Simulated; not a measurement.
# As2Te2Lu, PBE: a self-consistent calculation at fixed positions

Program: an electronic-structure code (development build), plane waves with its own PAW datasets. The cell is a crystal's, with a point defect. It was generated, and needn't be a real material.

## Input

Lengths are in Å, energies in eV and positions fractional. Keys for the starting density, mixing and convergence are left out.

```yaml
crystal:
  lattice:
    - [4.114144, -0.031017, -0.098131]
    - [-0.031017, 4.075795, 0.027084]
    - [-0.206388, 0.056963, 8.605561]
  atoms:
    - { symbol: As, position: [0.995598, 0.02015, 0.989953] }
    - { symbol: As, position: [0.48863, 0.501231, 0.994638] }
    - { symbol: Te, position: [0.494127, 0.008113, 0.643747] }
    - { symbol: Te, position: [0.00543, 0.489696, 0.359296] }
    - { symbol: Lu, position: [0.003753, 0.495854, 0.758399] }
kpoints:
  mp_grid: { grid: [5, 5, 2], shift: [0.5, 0.5, 0.5] }
magnetization:
  spin_polarized: false
scf:
  occupations: { method: fermi_dirac }
  lower_state_search: "off"
hamiltonian:
  pseudopotentials: { kind: paw }
  xc: pbe
basis:
  ecutwfc: 420
```

## Result

- Free energy: -38405.5568 eV per cell, -7681.1114 eV per atom (its zero depends on the PAW datasets)
- Energy extrapolated to zero smearing: -38405.4780 eV per cell
- Valence electrons: 87
- k-points at the start of the run: 25
- Spin: not polarised

Electrons near each atom are the smooth valence density's integral over a sphere (radii in Å: As 1.40, Te 1.40, Lu 1.40). The spheres may overlap, only waves up to 11 Å⁻¹ are summed, and the values aren't ionic charges.

| Atom | Electrons |
|---|---|
| As 1 | 13.85 |
| As 2 | 13.82 |
| Te 3 | 14.10 |
| Te 4 | 13.82 |
| Lu 5 | 22.96 |

Long-wave Fourier components of the smooth valence density, as its integral over the cell times exp(-iG·r), in electrons:

| h k l | d, Å | Re | Im |
|---|---|---|---|
| 0 0 1 | 8.598 | 10.9 | 25.0 |
| 0 0 2 | 4.299 | -1.43 | 4.58 |
| 1 0 0 | 4.110 | 19.9 | -1.83 |
| 0 1 0 | 4.075 | -19.9 | -3.28 |
| 1 0 -1 | 3.779 | 0.40 | -2.33 |
| 0 1 1 | 3.701 | -0.49 | -2.27 |
| 0 1 -1 | 3.664 | -1.48 | 1.14 |
| 1 0 1 | 3.641 | 1.39 | 2.33 |
| 1 0 -2 | 3.044 | -16.9 | -20.8 |
| 0 1 2 | 2.977 | 16.8 | -19.8 |
| 0 1 -2 | 2.939 | 15.9 | 18.6 |
| 1 -1 0 | 2.915 | -15.4 | 3.26 |
| 1 0 2 | 2.902 | -16.2 | 20.2 |
| 1 1 0 | 2.873 | -15.2 | -0.53 |

This state isn't known to be the ground state.
